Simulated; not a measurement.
# Hf7V16, PBE: a self-consistent calculation at fixed positions

Program: an electronic-structure code (development build), plane waves with its own PAW datasets. The cell is a crystal's, with a point defect. It was generated, and needn't be a real material.

## Input

Lengths are in Å, energies in eV and positions fractional. Keys for the starting density, mixing and convergence are left out.

```yaml
crystal:
  lattice:
    - [-7.406442, 3.720448, 3.591639]
    - [3.900685, -3.65098, 7.508738]
    - [3.671042, 3.577838, 0.078251]
  atoms:
    - { symbol: Hf, position: [0.00359, 0.99458, 0.989899] }
    - { symbol: Hf, position: [0.014766, 0.500009, 0.512219] }
    - { symbol: Hf, position: [0.502628, 0.743864, 0.264657] }
    - { symbol: Hf, position: [0.500146, 0.246484, 0.737992] }
    - { symbol: Hf, position: [0.132755, 0.185766, 0.557905] }
    - { symbol: Hf, position: [0.122454, 0.687636, 0.025044] }
    - { symbol: Hf, position: [0.626207, 0.934335, 0.805881] }
    - { symbol: V, position: [0.314995, 0.466996, 0.415388] }
    - { symbol: V, position: [0.307585, 0.968805, 0.912249] }
    - { symbol: V, position: [0.820678, 0.219562, 0.667661] }
    - { symbol: V, position: [0.818505, 0.720457, 0.161523] }
    - { symbol: V, position: [0.05743, 0.339455, 0.028502] }
    - { symbol: V, position: [0.062336, 0.841674, 0.530747] }
    - { symbol: V, position: [0.573229, 0.597178, 0.776245] }
    - { symbol: V, position: [0.571287, 0.097295, 0.294183] }
    - { symbol: V, position: [0.30616, 0.472499, 0.911516] }
    - { symbol: V, position: [0.310844, 0.97262, 0.425046] }
    - { symbol: V, position: [0.811239, 0.220147, 0.16231] }
    - { symbol: V, position: [0.821496, 0.718741, 0.658121] }
    - { symbol: V, position: [0.30115, 0.712405, 0.642631] }
    - { symbol: V, position: [0.306101, 0.213149, 0.15852] }
    - { symbol: V, position: [0.814081, 0.971519, 0.399973] }
    - { symbol: V, position: [0.813457, 0.470968, 0.912633] }
kpoints:
  mp_grid: { grid: [2, 2, 4], shift: [0.0, 0.5, 0.0] }
magnetization:
  spin_polarized: false
scf:
  occupations: { method: fermi_dirac, width: 0.1279 }
  lower_state_search: "off"
hamiltonian:
  pseudopotentials: { kind: paw }
  xc: pbe
basis:
  ecutwfc: 420
```

## Result

- Free energy: -156643.7968 eV per cell, -6810.5999 eV per atom (its zero depends on the PAW datasets)
- Energy extrapolated to zero smearing: -156642.6462 eV per cell
- Valence electrons: 390
- k-points at the start of the run: 8
- Spin: not polarised

Electrons near each atom are the smooth valence density's integral over a sphere (radii in Å: Hf 1.40, V 1.40). The spheres may overlap, only waves up to 11 Å⁻¹ are summed, and the values aren't ionic charges.

| Atom | Electrons |
|---|---|
| Hf 1 | 24.02 |
| Hf 2 | 24.01 |
| Hf 3 | 23.94 |
| Hf 4 | 23.92 |
| Hf 5 | 24.02 |
| Hf 6 | 24.05 |
| Hf 7 | 23.96 |
| V 8 | 12.36 |
| V 9 | 12.38 |
| V 10 | 12.38 |
| V 11 | 12.37 |
| V 12 | 12.44 |
| V 13 | 12.52 |
| V 14 | 12.30 |
| V 15 | 12.34 |
| V 16 | 12.38 |
| V 17 | 12.44 |
| V 18 | 12.42 |
| V 19 | 12.47 |
| V 20 | 12.39 |
| V 21 | 12.35 |
| V 22 | 12.37 |
| V 23 | 12.30 |

Long-wave Fourier components of the smooth valence density, as its integral over the cell times exp(-iG·r), in electrons:

| h k l | d, Å | Re | Im |
|---|---|---|---|
| 0 1 0 | 9.053 | 22.6 | 10.6 |
| 1 0 0 | 8.489 | 21.3 | -20.0 |
| 1 -1 0 | 6.849 | -7.42 | 20.2 |
| 1 1 0 | 5.694 | -21.8 | 11.8 |
| 1 0 -1 | 4.909 | 11.7 | 16.5 |
| 0 0 1 | 4.900 | 3.00 | 28.2 |
| 0 2 0 | 4.527 | -16.0 | -19.0 |
| 1 -1 -1 | 4.486 | -18.9 | -11.5 |
| 0 1 -1 | 4.340 | -10.7 | 17.0 |
| 1 -2 0 | 4.337 | 27.3 | -1.81 |
| 0 1 1 | 4.280 | 18.6 | 5.43 |
| 2 0 0 | 4.245 | 21.9 | -12.0 |
| 1 1 -1 | 4.163 | 31.6 | 4.30 |
| 2 -1 0 | 4.146 | -11.0 | -19.5 |

This state isn't known to be the ground state.
